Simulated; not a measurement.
# Pd5Tb, a composed functional: a self-consistent calculation at fixed positions

Program: an electronic-structure code (development build), plane waves with its own PAW datasets. The cell is a known structure type with other elements put in, then strained and with its atoms displaced. It was generated, and needn't be a real material.

## Input

Lengths are in Å, energies in eV and positions fractional. Keys for the starting density, mixing and convergence are left out.

```yaml
crystal:
  lattice:
    - [5.287776, 0.015718, 0.113257]
    - [-2.630276, 4.556374, -0.032669]
    - [0.092578, 0.022615, 4.293419]
  atoms:
    - { symbol: Pd, position: [0.563444, 0.055634, 0.56928] }
    - { symbol: Pd, position: [0.484156, 0.493821, 0.588837] }
    - { symbol: Pd, position: [0.029798, 0.468108, 0.503636] }
    - { symbol: Tb, position: [0.971244, 0.019295, 0.033311] }
    - { symbol: Pd, position: [0.303682, 0.638863, 0.96219] }
    - { symbol: Pd, position: [0.681593, 0.282264, 0.028439] }
kpoints:
  mp_grid: { grid: [4, 4, 4], shift: [0.0, 0.0, 0.5] }
magnetization:
  spin_polarized: false
scf:
  occupations: { method: fermi_dirac }
  lower_state_search: "off"
hamiltonian:
  pseudopotentials: { kind: paw }
  xc: { exchange: { slater: 0.25, b88: 0.75 }, correlation: pbe }
basis:
  ecutwfc: 420
```

## Result

- Free energy: -44594.1324 eV per cell, -7432.3554 eV per atom (its zero depends on the PAW datasets)
- Energy extrapolated to zero smearing: -44593.6230 eV per cell
- Valence electrons: 109
- k-points at the start of the run: 32
- Spin: not polarised

Electrons near each atom are the smooth valence density's integral over a sphere (radii in Å: Pd 1.40, Tb 1.40). The spheres may overlap, only waves up to 11 Å⁻¹ are summed, and the values aren't ionic charges.

| Atom | Electrons |
|---|---|
| Pd 1 | 17.84 |
| Pd 2 | 17.79 |
| Pd 3 | 17.76 |
| Tb 4 | 16.92 |
| Pd 5 | 17.86 |
| Pd 6 | 17.75 |

Long-wave Fourier components of the smooth valence density, as its integral over the cell times exp(-iG·r), in electrons:

| h k l | d, Å | Re | Im |
|---|---|---|---|
| 1 0 0 | 4.584 | -10.2 | 3.70 |
| 0 1 0 | 4.564 | -13.1 | -13.5 |
| 1 -1 0 | 4.562 | -18.9 | 15.6 |
| 0 0 1 | 4.290 | 2.67 | 11.8 |
| 1 0 1 | 3.201 | 15.2 | -12.5 |
| 1 -1 1 | 3.176 | 3.87 | -0.17 |
| 0 1 1 | 3.142 | 11.0 | -3.31 |
| 0 1 -1 | 3.110 | 15.9 | 8.12 |
| 1 -1 -1 | 3.077 | 11.0 | 1.91 |
| 1 0 -1 | 3.068 | 7.25 | 13.9 |
| 1 1 0 | 2.643 | 22.5 | 15.0 |
| 2 -1 0 | 2.642 | 18.7 | 1.31 |
| 1 -2 0 | 2.630 | 15.5 | -13.4 |
| 2 -1 1 | 2.294 | 33.6 | -1.05 |

This state isn't known to be the ground state.
